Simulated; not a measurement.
# Mn4, PBE: a self-consistent calculation at fixed positions

Program: an electronic-structure code (development build), plane waves with its own PAW datasets. The cell is a slab in vacuum. It was generated, and needn't be a real material.

## Input

Lengths are in Å, energies in eV and positions fractional. Keys for the starting density, mixing and convergence are left out.

```yaml
crystal:
  lattice:
    - [2.458016, 0.0, 0.0]
    - [-1.302346, 2.179938, 0.0]
    - [0.0, 0.0, 19.609879]
  atoms:
    - { symbol: Mn, position: [0.251918, 0.837261, 0.050445] }
    - { symbol: Mn, position: [0.501911, 0.493211, 0.15101] }
    - { symbol: Mn, position: [0.900951, 0.193305, 0.244499] }
    - { symbol: Mn, position: [0.031697, 0.770961, 0.341952] }
kpoints:
  mp_grid: { grid: [8, 8, 1], shift: [0.0, 0.5, 0.0] }
magnetization:
  spin_polarized: false
scf:
  occupations: { method: fermi_dirac }
  lower_state_search: "off"
hamiltonian:
  pseudopotentials: { kind: paw }
  xc: pbe
basis:
  ecutwfc: 420
```

## Result

- Free energy: -15593.0507 eV per cell, -3898.2627 eV per atom (its zero depends on the PAW datasets)
- Energy extrapolated to zero smearing: -15592.9398 eV per cell
- Valence electrons: 60
- k-points at the start of the run: 32
- Spin: not polarised

Electrons near each atom are the smooth valence density's integral over a sphere (radii in Å: Mn 1.40). The spheres may overlap, only waves up to 11 Å⁻¹ are summed, and the values aren't ionic charges.

| Atom | Electrons |
|---|---|
| Mn 1 | 14.91 |
| Mn 2 | 15.51 |
| Mn 3 | 15.59 |
| Mn 4 | 14.98 |

Long-wave Fourier components of the smooth valence density, as its integral over the cell times exp(-iG·r), in electrons:

| h k l | d, Å | Re | Im |
|---|---|---|---|
| 0 0 1 | 19.610 | 15.2 | -44.0 |
| 0 0 2 | 9.805 | -13.2 | -10.0 |
| 0 0 3 | 6.537 | 6.92 | -3.71 |
| 0 0 4 | 4.902 | -2.32 | -12.2 |
| 0 0 5 | 3.922 | -0.86 | -0.22 |
| 0 0 6 | 3.268 | 5.17 | -9.95 |
| 0 0 7 | 2.801 | -7.01 | -8.06 |
| 0 0 8 | 2.451 | 2.57 | -2.29 |
| 0 1 0 | 2.180 | -0.04 | 6.87 |
| 0 0 9 | 2.179 | -3.26 | -20.0 |
| 1 -1 0 | 2.172 | -1.48 | -4.72 |
| 0 1 1 | 2.167 | -0.27 | 3.25 |
| 0 1 -1 | 2.167 | -2.18 | 0.16 |
| 1 -1 1 | 2.159 | -2.16 | -1.33 |

This state isn't known to be the ground state.
